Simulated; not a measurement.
# InSiSb3, a composed functional: a self-consistent calculation at fixed positions

Program: an electronic-structure code (development build), plane waves with its own PAW datasets. The cell is a known structure type with other elements put in, then strained and with its atoms displaced. It was generated, and needn't be a real material.

## Input

Lengths are in Å, energies in eV and positions fractional. Keys for the starting density, mixing and convergence are left out.

```yaml
crystal:
  lattice:
    - [3.477607, 6.004026, 0.217694]
    - [-3.229488, 5.860775, 0.315842]
    - [-0.09897, 0.310618, 6.684352]
  atoms:
    - { symbol: In, position: [0.333894, 0.314352, 0.484339] }
    - { symbol: Si, position: [0.974669, 0.024844, 0.34619] }
    - { symbol: Sb, position: [0.989745, 0.653568, 0.251159] }
    - { symbol: Sb, position: [0.330928, 0.992464, 0.242346] }
    - { symbol: Sb, position: [0.659672, 0.342331, 0.260486] }
kpoints:
  mp_grid: { grid: [3, 3, 3], shift: [0.0, 0.5, 0.0] }
magnetization:
  spin_polarized: false
scf:
  occupations: { method: fermi_dirac }
  lower_state_search: "off"
hamiltonian:
  pseudopotentials: { kind: paw }
  xc: { exchange: r2scan, correlation: pbesol }
basis:
  ecutwfc: 500
```

## Result

- Free energy: -25782.5813 eV per cell, -5156.5163 eV per atom (its zero depends on the PAW datasets)
- Energy extrapolated to zero smearing: -25782.5343 eV per cell
- Valence electrons: 62
- k-points at the start of the run: 14
- Spin: not polarised

Electrons near each atom are the smooth valence density's integral over a sphere (radii in Å: In 1.40, Si 1.40, Sb 1.40). The spheres may overlap, only waves up to 11 Å⁻¹ are summed, and the values aren't ionic charges.

| Atom | Electrons |
|---|---|
| In 1 | 11.45 |
| Si 2 | 3.63 |
| Sb 3 | 13.03 |
| Sb 4 | 13.07 |
| Sb 5 | 13.28 |

Long-wave Fourier components of the smooth valence density, as its integral over the cell times exp(-iG·r), in electrons:

| h k l | d, Å | Re | Im |
|---|---|---|---|
| 0 0 1 | 6.661 | -13.3 | -43.2 |
| 1 0 0 | 5.943 | -3.04 | -8.54 |
| 1 1 0 | 5.909 | -4.54 | 7.16 |
| 0 1 0 | 5.721 | -3.05 | -9.91 |
| 1 1 1 | 4.638 | 3.10 | -9.02 |
| 0 1 1 | 4.504 | 2.79 | 9.73 |
| 1 0 1 | 4.474 | 3.54 | 6.08 |
| 1 0 -1 | 4.396 | 3.92 | 8.01 |
| 1 1 -1 | 4.231 | 4.15 | -7.72 |
| 0 1 -1 | 4.193 | 4.41 | 9.41 |
| 2 1 0 | 3.464 | -7.60 | 25.1 |
| 1 -1 0 | 3.350 | -4.62 | -25.9 |
| 1 2 0 | 3.332 | -2.70 | -24.4 |
| 0 0 2 | 3.330 | -21.0 | 3.49 |

This state isn't known to be the ground state.
